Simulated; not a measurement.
# F12Br2Pd2, PBE: a self-consistent calculation at fixed positions

Program: an electronic-structure code (development build), plane waves with its own PAW datasets. The cell is a known structure type with other elements put in, at an estimated volume. It was generated, and needn't be a real material.

## Input

Lengths are in Å, energies in eV and positions fractional. Keys for the starting density, mixing and convergence are left out.

```yaml
crystal:
  lattice:
    - [5.257898, 0.0, 0.0]
    - [0.0, 5.660389, 0.0]
    - [-1.676775, 0.0, 8.323363]
  atoms:
    - { symbol: F, position: [0.353, 0.061, 0.293] }
    - { symbol: F, position: [0.647, 0.561, 0.707] }
    - { symbol: F, position: [0.807, 0.902, 0.424] }
    - { symbol: F, position: [0.193, 0.402, 0.576] }
    - { symbol: F, position: [0.724, 0.46, 0.377] }
    - { symbol: F, position: [0.276, 0.96, 0.623] }
    - { symbol: F, position: [0.291, 0.014, 0.954] }
    - { symbol: F, position: [0.709, 0.514, 0.046] }
    - { symbol: F, position: [0.182, 0.428, 0.922] }
    - { symbol: F, position: [0.818, 0.928, 0.078] }
    - { symbol: Br, position: [0.453, 0.248, 0.6721] }
    - { symbol: Br, position: [0.547, 0.748, 0.3279] }
    - { symbol: Pd, position: [0.2596, 0.25, 0.0917] }
    - { symbol: Pd, position: [0.7404, 0.75, 0.9083] }
    - { symbol: F, position: [0.228, 0.547, 0.228] }
    - { symbol: F, position: [0.772, 0.047, 0.772] }
kpoints:
  mp_grid: { grid: [4, 3, 2], shift: [0.0, 0.5, 0.0] }
magnetization:
  spin_polarized: false
scf:
  occupations: { method: fermi_dirac, width: 0.0683 }
  lower_state_search: "off"
hamiltonian:
  pseudopotentials: { kind: paw }
  xc: pbe
basis:
  ecutwfc: 420
```

## Result

- Free energy: -29193.5435 eV per cell, -1824.5965 eV per atom (its zero depends on the PAW datasets)
- Energy extrapolated to zero smearing: -29193.4252 eV per cell
- Valence electrons: 134
- k-points at the start of the run: 12
- Spin: not polarised

Electrons near each atom are the smooth valence density's integral over a sphere (radii in Å: F 0.96, Br 1.40, Pd 1.40). The spheres may overlap, only waves up to 11 Å⁻¹ are summed, and the values aren't ionic charges.

| Atom | Electrons |
|---|---|
| F 1 | 6.68 |
| F 2 | 6.68 |
| F 3 | 6.73 |
| F 4 | 6.73 |
| F 5 | 6.62 |
| F 6 | 6.62 |
| F 7 | 6.70 |
| F 8 | 6.70 |
| F 9 | 6.75 |
| F 10 | 6.75 |
| Br 11 | 6.84 |
| Br 12 | 6.84 |
| Pd 13 | 18.00 |
| Pd 14 | 18.00 |
| F 15 | 6.66 |
| F 16 | 6.66 |

Long-wave Fourier components of the smooth valence density, as its integral over the cell times exp(-iG·r), in electrons:

| h k l | d, Å | Re | Im |
|---|---|---|---|
| 0 0 1 | 8.323 | 23.9 | 0.00 |
| 1 0 0 | 5.154 | -12.4 | 0.00 |
| 1 0 -1 | 4.830 | 16.7 | 0.00 |
| 0 1 1 | 4.681 | -4.86 | 2.94 |
| 0 1 -1 | 4.681 | 4.86 | -2.94 |
| 0 0 2 | 4.162 | 9.09 | 0.00 |
| 1 0 1 | 4.040 | -8.58 | 0.00 |
| 1 1 0 | 3.811 | -37.9 | -1.63 |
| 1 -1 0 | 3.811 | 37.9 | -1.63 |
| 1 1 -1 | 3.674 | -21.5 | -0.45 |
| 1 -1 -1 | 3.674 | 21.5 | -0.45 |
| 1 0 -2 | 3.605 | 38.5 | 0.00 |
| 0 1 2 | 3.353 | -22.2 | 2.55 |
| 0 1 -2 | 3.353 | 22.2 | -2.55 |

This state isn't known to be the ground state.
